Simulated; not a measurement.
# CNH5, r2SCAN: a self-consistent calculation at fixed positions

Program: an electronic-structure code (development build), plane waves with its own PAW datasets. The system is an isolated atom, molecule or cluster in a periodic box.

## Input

Lengths are in Å, energies in eV and positions fractional. Keys for the starting density, mixing and convergence are left out.

```yaml
crystal:
  lattice:
    - [9.992727, 0.0, 0.0]
    - [0.0, 10.977664, 0.0]
    - [0.0, 0.0, 10.345412]
  atoms:
    - { symbol: C, position: [0.519239458, 0.543642178, 0.504763891] }
    - { symbol: "N", position: [0.521392354, 0.448641175, 0.405537223] }
    - { symbol: H, position: [0.419850307, 0.573870264, 0.527472844] }
    - { symbol: H, position: [0.562517203, 0.509406129, 0.594462777] }
    - { symbol: H, position: [0.579888103, 0.617819444, 0.473682444] }
    - { symbol: H, position: [0.425134818, 0.411554836, 0.409280486] }
    - { symbol: H, position: [0.580149693, 0.382180556, 0.43897787] }
kpoints:
  mp_grid: { grid: [1, 1, 1], shift: [0.0, 0.0, 0.0] }
magnetization:
  spin_polarized: false
scf:
  occupations: { method: gaussian, width: 0.0215 }
  lower_state_search: "off"
hamiltonian:
  pseudopotentials: { kind: paw }
  xc: r2scan
basis:
  ecutwfc: 500
```

## Result

- Free energy: -717.1125 eV per cell, -102.4446 eV per atom (its zero depends on the PAW datasets)
- Energy extrapolated to zero smearing: -717.1125 eV per cell
- Valence electrons: 14
- k-points at the start of the run: 1
- Spin: not polarised

Electrons near each atom are the smooth valence density's integral over a sphere (radii in Å: C 1.06, N 1.02, H 0.66). The spheres may overlap, only waves up to 11 Å⁻¹ are summed, and the values aren't ionic charges.

| Atom | Electrons |
|---|---|
| C 1 | 4.76 |
| N 2 | 5.47 |
| H 3 | 0.91 |
| H 4 | 0.89 |
| H 5 | 0.92 |
| H 6 | 0.93 |
| H 7 | 1.01 |

Long-wave Fourier components of the smooth valence density, as its integral over the cell times exp(-iG·r), in electrons:

| h k l | d, Å | Re | Im |
|---|---|---|---|
| 0 1 0 | 10.978 | -12.4 | -0.46 |
| 0 0 1 | 10.345 | -12.1 | -3.03 |
| 1 0 0 | 9.993 | -12.9 | 1.55 |
| 0 1 1 | 7.529 | 9.37 | 2.72 |
| 0 1 -1 | 7.529 | 12.1 | -2.55 |
| 1 1 0 | 7.390 | 11.5 | -0.87 |
| 1 -1 0 | 7.390 | 11.4 | -1.81 |
| 1 0 1 | 7.187 | 11.4 | 1.53 |
| 1 0 -1 | 7.187 | 10.8 | -4.18 |
| 1 1 1 | 6.013 | -8.88 | -1.53 |
| 1 1 -1 | 6.013 | -10.9 | 3.57 |
| 1 -1 1 | 6.013 | -11.4 | -1.17 |
| 1 -1 -1 | 6.013 | -8.41 | 3.68 |
| 0 2 0 | 5.489 | 8.53 | 0.80 |

This state isn't known to be the ground state.
